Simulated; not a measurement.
# Sm2Pt4, r2SCAN: a self-consistent calculation at fixed positions

Program: an electronic-structure code (development build), plane waves with its own PAW datasets. The cell is strained, with displaced atoms. It was generated, and needn't be a real material.

## Input

Lengths are in Å, energies in eV and positions fractional. Keys for the starting density, mixing and convergence are left out.

```yaml
crystal:
  lattice:
    - [-0.073431, 3.741391, 3.664546]
    - [3.930993, -0.053316, 3.644431]
    - [3.920083, 3.710366, -0.042406]
  atoms:
    - { symbol: Sm, position: [0.981656, 0.97015, 0.033339] }
    - { symbol: Sm, position: [0.262006, 0.2322, 0.230736] }
    - { symbol: Pt, position: [0.575681, 0.67512, 0.595263] }
    - { symbol: Pt, position: [0.116389, 0.608398, 0.657685] }
    - { symbol: Pt, position: [0.677838, 0.589024, 0.101303] }
    - { symbol: Pt, position: [0.64759, 0.091161, 0.631954] }
kpoints:
  mp_grid: { grid: [4, 4, 4], shift: [0.0, 0.0, 0.5] }
magnetization:
  spin_polarized: false
scf:
  occupations: { method: gaussian, width: 0.2581 }
  lower_state_search: standard
hamiltonian:
  pseudopotentials: { kind: paw }
  xc: r2scan
basis:
  ecutwfc: 500
```

## Result

- Free energy: -66658.5612 eV per cell, -11109.7602 eV per atom (its zero depends on the PAW datasets)
- Energy extrapolated to zero smearing: -66658.3815 eV per cell
- Valence electrons: 104
- k-points at the start of the run: 32
- Spin: not polarised

Electrons near each atom are the smooth valence density's integral over a sphere (radii in Å: Sm 1.40, Pt 1.40). The spheres may overlap, only waves up to 11 Å⁻¹ are summed, and the values aren't ionic charges.

| Atom | Electrons |
|---|---|
| Sm 1 | 13.86 |
| Sm 2 | 13.87 |
| Pt 3 | 17.35 |
| Pt 4 | 17.39 |
| Pt 5 | 17.36 |
| Pt 6 | 17.27 |

Long-wave Fourier components of the smooth valence density, as its integral over the cell times exp(-iG·r), in electrons:

| h k l | d, Å | Re | Im |
|---|---|---|---|
| 1 0 0 | 4.423 | -6.07 | 10.8 |
| 0 1 0 | 4.394 | -4.77 | 11.9 |
| 0 0 1 | 4.379 | -4.86 | 7.82 |
| 1 1 1 | 4.314 | -11.9 | -5.95 |
| 0 1 1 | 3.961 | -9.92 | -3.71 |
| 1 0 1 | 3.752 | 8.12 | -0.04 |
| 1 1 0 | 3.675 | -4.82 | 2.58 |
| 1 -1 0 | 2.754 | 12.8 | 2.52 |
| 1 0 -1 | 2.717 | 16.3 | 3.25 |
| 1 1 2 | 2.695 | 15.5 | -6.77 |
| 1 2 1 | 2.672 | 14.6 | 6.33 |
| 0 1 -1 | 2.634 | 13.1 | -2.01 |
| 2 1 1 | 2.617 | 15.3 | -6.16 |
| 1 -1 -1 | 2.384 | 26.6 | 10.7 |

This state isn't known to be the ground state.
